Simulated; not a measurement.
# Na6O5Pb, PBE: a self-consistent calculation at fixed positions

Program: an electronic-structure code (development build), plane waves with its own PAW datasets. The cell is a slab in vacuum. It was generated, and needn't be a real material.

## Input

Lengths are in Å, energies in eV and positions fractional. Keys for the starting density, mixing and convergence are left out.

```yaml
crystal:
  lattice:
    - [6.028306, 0.0, 0.0]
    - [-2.461728, 4.877426, 0.0]
    - [0.0, 0.0, 21.0854271]
  atoms:
    - { symbol: Na, position: [0.568673, 0.333686, 0.40981735] }
    - { symbol: Na, position: [0.983708, 0.558537, 0.51517136] }
    - { symbol: Na, position: [0.422095, 0.762427, 0.40681985] }
    - { symbol: Na, position: [0.997922, 0.06731, 0.56220881] }
    - { symbol: O, position: [0.270391, 0.206557, 0.47596411] }
    - { symbol: O, position: [0.265488, 0.705957, 0.59687798] }
    - { symbol: O, position: [0.729231, 0.440601, 0.59434455] }
    - { symbol: O, position: [0.71911, 0.918059, 0.47626365] }
    - { symbol: O, position: [0.995892, 0.512922, 0.40312202] }
    - { symbol: Na, position: [0.487304, 0.054272, 0.53794265] }
    - { symbol: Na, position: [0.498671, 0.570402, 0.53532555] }
    - { symbol: Pb, position: [0.994628, 0.128074, 0.40997767] }
kpoints:
  mp_grid: { grid: [4, 4, 1], shift: [0.0, 0.5, 0.0] }
magnetization:
  spin_polarized: false
scf:
  occupations: { method: gaussian, width: 0.0159 }
  lower_state_search: "off"
hamiltonian:
  pseudopotentials: { kind: paw }
  xc: pbe
efield:
  axis: 3
  dipole_correction: true
basis:
  ecutwfc: 420
```

## Result

- Free energy: -23657.7335 eV per cell, -1971.4778 eV per atom (its zero depends on the PAW datasets)
- Energy extrapolated to zero smearing: -23657.7304 eV per cell
- Valence electrons: 98
- k-points at the start of the run: 8
- Spin: not polarised

Electrons near each atom are the smooth valence density's integral over a sphere (radii in Å: Na 1.40, O 0.95, Pb 1.40). The spheres may overlap, only waves up to 11 Å⁻¹ are summed, and the values aren't ionic charges.

| Atom | Electrons |
|---|---|
| Na 1 | 8.45 |
| Na 2 | 8.51 |
| Na 3 | 8.42 |
| Na 4 | 8.26 |
| O 5 | 5.68 |
| O 6 | 5.36 |
| O 7 | 5.37 |
| O 8 | 5.67 |
| O 9 | 5.58 |
| Na 10 | 8.63 |
| Na 11 | 8.68 |
| Pb 12 | 12.35 |

Long-wave Fourier components of the smooth valence density, as the integral over the cell of the density times exp(-iG·r), in electrons:

| h k l | d, Å | Re | Im |
|---|---|---|---|
| 0 0 1 | 21.085 | -87.6 | -7.09 |
| 0 0 2 | 10.543 | 60.3 | 10.2 |
| 0 0 3 | 7.029 | -26.1 | -7.47 |
| 1 0 0 | 5.382 | -0.26 | 0.26 |
| 0 0 4 | 5.271 | -3.83 | -0.45 |
| 1 0 1 | 5.215 | 1.03 | -2.45 |
| 1 0 -1 | 5.215 | 0.77 | 1.78 |
| 0 1 0 | 4.877 | -1.80 | -5.05 |
| 1 -1 0 | 4.866 | -1.57 | 5.74 |
| 1 0 2 | 4.793 | -2.55 | 3.65 |
| 1 0 -2 | 4.793 | -2.19 | -2.66 |
| 0 1 1 | 4.752 | -3.76 | 2.88 |
| 0 1 -1 | 4.752 | 5.53 | 6.10 |
| 1 -1 1 | 4.742 | 5.23 | -6.62 |

This state isn't known to be the ground state.
